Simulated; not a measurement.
# Ca4Mg8, r2SCAN: a self-consistent calculation at fixed positions

Program: an electronic-structure code (development build), plane waves with its own PAW datasets. The cell matches entry 4313238 of the Crystallography Open Database, at 0.996 times its volume per atom.

## Input

Lengths are in Å, energies in eV and positions fractional. Keys for the starting density, mixing and convergence are left out.

```yaml
crystal:
  lattice:
    - [6.25276782, 0.0, 0.0]
    - [-3.12638391, 5.41505093, 0.0]
    - [0.0, 0.0, 10.1434588]
  atoms:
    - { symbol: Ca, position: [0.3333, 0.6667, 0.0619] }
    - { symbol: Ca, position: [0.6666, 0.3333, 0.5619] }
    - { symbol: Ca, position: [0.3333, 0.6667, 0.4381] }
    - { symbol: Ca, position: [0.6667, 0.3334, 0.9381] }
    - { symbol: Mg, position: [0.0, 0.0, 0.0] }
    - { symbol: Mg, position: [0.0, 0.0, 0.5] }
    - { symbol: Mg, position: [0.83129, 0.66258, 0.25] }
    - { symbol: Mg, position: [0.16871, 0.83129, 0.75] }
    - { symbol: Mg, position: [0.33742, 0.16871, 0.25] }
    - { symbol: Mg, position: [0.16871, 0.33742, 0.75] }
    - { symbol: Mg, position: [0.83129, 0.16871, 0.25] }
    - { symbol: Mg, position: [0.66258, 0.83129, 0.75] }
kpoints:
  mp_grid: { grid: [4, 4, 2], shift: [0.0, 0.0, 0.0] }
magnetization:
  spin_polarized: false
scf:
  occupations: { method: gaussian, width: 0.2296 }
  lower_state_search: "off"
hamiltonian:
  pseudopotentials: { kind: paw }
  xc: r2scan
basis:
  ecutwfc: 500
```

## Result

- Free energy: -22699.4435 eV per cell, -1891.6203 eV per atom (its zero depends on the PAW datasets)
- Energy extrapolated to zero smearing: -22699.3271 eV per cell
- Valence electrons: 120
- k-points at the start of the run: 14
- Spin: not polarised

Electrons near each atom are the smooth valence density's integral over a sphere (radii in Å: Ca 1.40, Mg 1.40). The spheres may overlap, only waves up to 11 Å⁻¹ are summed, and the values aren't ionic charges.

| Atom | Electrons |
|---|---|
| Ca 1 | 8.33 |
| Ca 2 | 8.33 |
| Ca 3 | 8.33 |
| Ca 4 | 8.33 |
| Mg 5 | 8.85 |
| Mg 6 | 8.85 |
| Mg 7 | 8.85 |
| Mg 8 | 8.85 |
| Mg 9 | 8.85 |
| Mg 10 | 8.85 |
| Mg 11 | 8.85 |
| Mg 12 | 8.85 |

Long-wave Fourier components of the smooth valence density, as its integral over the cell times exp(-iG·r), in electrons:

| h k l | d, Å | Re | Im |
|---|---|---|---|
| 1 -1 0 | 5.415 | 9.54 | -0.01 |
| 0 1 0 | 5.415 | 9.55 | 0.00 |
| 1 0 0 | 5.415 | 9.55 | 0.00 |
| 0 0 2 | 5.072 | -12.3 | 0.00 |
| 1 -1 1 | 4.777 | -5.24 | 0.00 |
| 1 -1 -1 | 4.777 | 5.24 | 0.00 |
| 0 1 1 | 4.777 | -5.24 | 0.00 |
| 0 1 -1 | 4.777 | 5.23 | 0.00 |
| 1 0 1 | 4.777 | 5.24 | 0.00 |
| 1 0 -1 | 4.777 | -5.23 | 0.00 |
| 1 -1 2 | 3.702 | -0.75 | 0.00 |
| 1 -1 -2 | 3.702 | -0.75 | 0.00 |
| 0 1 2 | 3.702 | -0.75 | 0.00 |
| 0 1 -2 | 3.702 | -0.75 | 0.00 |

This state isn't known to be the ground state.
